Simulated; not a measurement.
# ZrAlPd, a composed functional with spin-orbit coupling: a self-consistent calculation at fixed positions

Program: an electronic-structure code (development build), plane waves with its own PAW datasets. The cell is a known structure type with other elements put in, at an estimated volume. It was generated, and needn't be a real material.

## Input

Lengths are in Å, energies in eV and positions fractional. Keys for the starting density, mixing and convergence are left out.

```yaml
crystal:
  lattice:
    - [0.0, 2.960673, 2.960673]
    - [2.960673, 0.0, 2.960673]
    - [2.960673, 2.960673, 0.0]
  atoms:
    - { symbol: Zr, position: [0.0, 0.0, 0.0] }
    - { symbol: Al, position: [0.25, 0.25, 0.25] }
    - { symbol: Pd, position: [0.5, 0.5, 0.5] }
kpoints:
  mp_grid: { grid: [3, 3, 3], shift: [0, 0, 0] }
magnetization:
  noncollinear: true
  spin_orbit: true
scf:
  occupations: { method: fermi_dirac }
hamiltonian:
  pseudopotentials: { kind: paw_fr }
  xc: { exchange: pbesol, correlation: pbesol, exx: { coeff: 0.368 } }
basis:
  ecutwfc: 420
```

## Result

The hybrid ran on the mesh above. Its free energy and density were then corrected to a 5×5×5 mesh, by adding the change that a PBEsol run showed between the two meshes.

- Free energy: -11618.3819 eV per cell, -3872.7940 eV per atom (its zero depends on the PAW datasets)
- Valence electrons: 33
- k-points at the start of the run: 4
- Spin: spinor wavefunctions, with every site's spin moment under 0.01 μB

Electrons near each atom are the smooth valence density's integral over a sphere (radii in Å: Zr 1.40, Al 1.40, Pd 1.40). The spheres may overlap, only waves up to 11 Å⁻¹ are summed, and the values aren't ionic charges.

| Atom | Electrons |
|---|---|
| Zr 1 | 10.09 |
| Al 2 | 2.78 |
| Pd 3 | 17.61 |

Long-wave Fourier components of the smooth valence density, as the integral over the cell of the density times exp(-iG·r), in electrons:

| h k l | d, Å | Re | Im |
|---|---|---|---|
| 0 0 1 | 3.419 | -6.12 | -0.80 |
| 0 1 0 | 3.419 | -6.12 | -0.80 |
| 1 0 0 | 3.419 | -6.12 | -0.80 |
| 1 1 1 | 3.419 | -6.12 | 0.80 |
| 0 1 1 | 2.961 | 16.7 | 0.00 |
| 1 0 1 | 2.961 | 16.7 | 0.00 |
| 1 1 0 | 2.961 | 16.7 | 0.00 |
| 1 2 1 | 2.094 | 11.2 | 0.00 |
| 2 1 1 | 2.094 | 11.2 | 0.00 |
| 0 1 -1 | 2.094 | 11.2 | 0.00 |
| 1 0 -1 | 2.094 | 11.2 | 0.00 |
| 1 1 2 | 2.094 | 11.2 | 0.00 |
| 1 -1 0 | 2.094 | 11.2 | 0.00 |
| 0 1 2 | 1.785 | -3.54 | -0.21 |

A later search on this cell and these settings reached a state 6.0 meV per atom lower, so the state above isn't the ground state.
